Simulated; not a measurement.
# Sr8O7, r2SCAN: a self-consistent calculation at fixed positions

Program: an electronic-structure code (development build), plane waves with its own PAW datasets. The cell is a crystal's, with a point defect. It was generated, and needn't be a real material.

## Input

Lengths are in Å, energies in eV and positions fractional. Keys for the starting density, mixing and convergence are left out.

```yaml
crystal:
  lattice:
    - [0.0, 5.1837846, 5.1837846]
    - [5.1837846, 0.0, 5.1837846]
    - [5.1837846, 5.1837846, 0.0]
  atoms:
    - { symbol: Sr, position: [0.0, 0.0, 0.0] }
    - { symbol: Sr, position: [0.0, 0.0, 0.5], spin: 0.1667 }
    - { symbol: Sr, position: [0.0, 0.5, 0.0], spin: 0.1667 }
    - { symbol: Sr, position: [0.0, 0.5, 0.5], spin: 0.1667 }
    - { symbol: Sr, position: [0.5, 0.0, 0.0], spin: 0.1667 }
    - { symbol: Sr, position: [0.5, 0.0, 0.5], spin: 0.1667 }
    - { symbol: Sr, position: [0.5, 0.5, 0.0], spin: 0.1667 }
    - { symbol: Sr, position: [0.5, 0.5, 0.5] }
    - { symbol: O, position: [0.25, 0.25, 0.25] }
    - { symbol: O, position: [0.25, 0.25, 0.75] }
    - { symbol: O, position: [0.25, 0.75, 0.25] }
    - { symbol: O, position: [0.25, 0.75, 0.75] }
    - { symbol: O, position: [0.75, 0.25, 0.25] }
    - { symbol: O, position: [0.75, 0.25, 0.75] }
    - { symbol: O, position: [0.75, 0.75, 0.25] }
kpoints:
  mp_grid: { grid: [3, 3, 3], shift: [0.0, 0.0, 0.0] }
magnetization:
  spin_polarized: true
scf:
  occupations: { method: fermi_dirac }
hamiltonian:
  pseudopotentials: { kind: paw }
  xc: r2scan
basis:
  ecutwfc: 500
total_charge: 1
```

## Result

- Free energy: -32453.6896 eV per cell, -2163.5793 eV per atom (its zero depends on the PAW datasets)
- Energy extrapolated to zero smearing: -32453.6890 eV per cell
- Valence electrons: 121
- k-points at the start of the run: 4
- Spin: collinear
- Total spin moment of the cell: about 1.0 μB

Electrons near each atom are the smooth valence density's integral over a sphere (radii in Å: Sr 1.40, O 0.95). The spheres may overlap, only waves up to 11 Å⁻¹ are summed, and the values aren't ionic charges. The spin moments are the program's own, from other spheres that don't overlap.

| Atom | Electrons | Spin moment, μB |
|---|---|---|
| Sr 1 | 8.10 | 0.00 |
| Sr 2 | 8.08 | 0.02 |
| Sr 3 | 8.08 | 0.02 |
| Sr 4 | 8.08 | 0.02 |
| Sr 5 | 8.08 | 0.02 |
| Sr 6 | 8.08 | 0.02 |
| Sr 7 | 8.08 | 0.02 |
| Sr 8 | 8.10 | 0.00 |
| O 9 | 5.63 | 0.04 |
| O 10 | 5.64 | 0.01 |
| O 11 | 5.64 | 0.01 |
| O 12 | 5.64 | 0.01 |
| O 13 | 5.64 | 0.01 |
| O 14 | 5.64 | 0.01 |
| O 15 | 5.64 | 0.01 |

Long-wave Fourier components of the smooth valence density, as its integral over the cell times exp(-iG·r), in electrons:

| h k l | d, Å | Re | Im |
|---|---|---|---|
| 0 0 1 | 5.986 | 0.00 | -5.83 |
| 0 1 0 | 5.986 | 0.00 | -5.83 |
| 1 0 0 | 5.986 | 0.00 | -5.83 |
| 1 1 1 | 5.986 | 0.00 | 5.83 |
| 0 1 1 | 5.184 | 5.82 | 0.00 |
| 1 0 1 | 5.184 | 5.82 | 0.00 |
| 1 1 0 | 5.184 | 5.82 | 0.00 |
| 0 1 -1 | 3.666 | -5.10 | 0.00 |
| 1 0 -1 | 3.666 | -5.10 | 0.00 |
| 1 1 2 | 3.666 | -5.10 | 0.00 |
| 1 2 1 | 3.666 | -5.10 | 0.00 |
| 1 -1 0 | 3.666 | -5.10 | 0.00 |
| 2 1 1 | 3.666 | -5.10 | 0.00 |
| 0 1 2 | 3.126 | 0.00 | 4.67 |

This state isn't known to be the ground state.
